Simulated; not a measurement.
# Al2HgSe4, a composed functional: a self-consistent calculation at fixed positions

Program: an electronic-structure code (development build), plane waves with its own PAW datasets. The cell is a known structure type with other elements put in, at an estimated volume. It was generated, and needn't be a real material.

## Input

Lengths are in Å, energies in eV and positions fractional. Keys for the starting density, mixing and convergence are left out.

```yaml
crystal:
  lattice:
    - [0.0, 5.672424, 0.0]
    - [5.672424, 0.0, 0.0]
    - [2.836212, 2.836212, -5.302393]
  atoms:
    - { symbol: Al, position: [0.5, 0.5, 0.0] }
    - { symbol: Hg, position: [0.0, 0.0, 0.0] }
    - { symbol: Al, position: [0.75, 0.25, 0.5] }
    - { symbol: Se, position: [0.397, 0.417, 0.726] }
    - { symbol: Se, position: [0.583, 0.123, 0.274] }
    - { symbol: Se, position: [0.877, 0.857, 0.726] }
    - { symbol: Se, position: [0.143, 0.603, 0.274] }
kpoints:
  mp_grid: { grid: [2, 2, 2], shift: [0, 0, 0] }
magnetization:
  spin_polarized: false
scf:
  occupations: { method: gaussian, width: 0.0215 }
hamiltonian:
  pseudopotentials: { kind: paw }
  xc:
    exchange: pbe
    correlation: pbe
    exx: { coeff: 0.235, omega: 0.227 }
basis:
  ecutwfc: 420
```

## Result

The hybrid ran on the mesh above. Its free energy and density were then corrected to a 4×4×4 mesh, by adding the change that a PBE run showed between the two meshes.

- Free energy: -36779.3674 eV per cell, -5254.1953 eV per atom (its zero depends on the PAW datasets)
- Valence electrons: 90
- k-points at the start of the run: 4
- Spin: not polarised

Electrons near each atom are the smooth valence density's integral over a sphere (radii in Å: Al 1.40, Hg 1.40, Se 1.40). The spheres may overlap, only waves up to 11 Å⁻¹ are summed, and the values aren't ionic charges.

| Atom | Electrons |
|---|---|
| Al 1 | 2.44 |
| Hg 2 | 18.67 |
| Al 3 | 2.22 |
| Se 4 | 15.18 |
| Se 5 | 15.18 |
| Se 6 | 15.18 |
| Se 7 | 15.18 |

Long-wave Fourier components of the smooth valence density, as its integral over the cell times exp(-iG·r), in electrons:

| h k l | d, Å | Re | Im |
|---|---|---|---|
| 0 0 1 | 5.302 | 8.50 | 0.00 |
| 0 1 0 | 5.002 | 10.5 | 1.09 |
| 0 1 1 | 5.002 | 10.5 | -1.09 |
| 1 0 0 | 5.002 | 10.5 | -1.09 |
| 1 0 1 | 5.002 | 10.5 | 1.09 |
| 1 1 1 | 4.011 | 15.6 | 0.00 |
| 1 -1 0 | 4.011 | 15.6 | 0.00 |
| 1 1 0 | 3.199 | 14.2 | 44.1 |
| 1 1 2 | 3.199 | 14.2 | -44.1 |
| 1 -1 1 | 3.199 | 14.2 | 44.1 |
| 1 -1 -1 | 3.199 | 14.2 | -44.1 |
| 0 1 2 | 3.000 | 16.7 | -1.75 |
| 0 1 -1 | 3.000 | 16.7 | 1.75 |
| 1 0 2 | 3.000 | 16.7 | 1.75 |

This state isn't known to be the ground state.
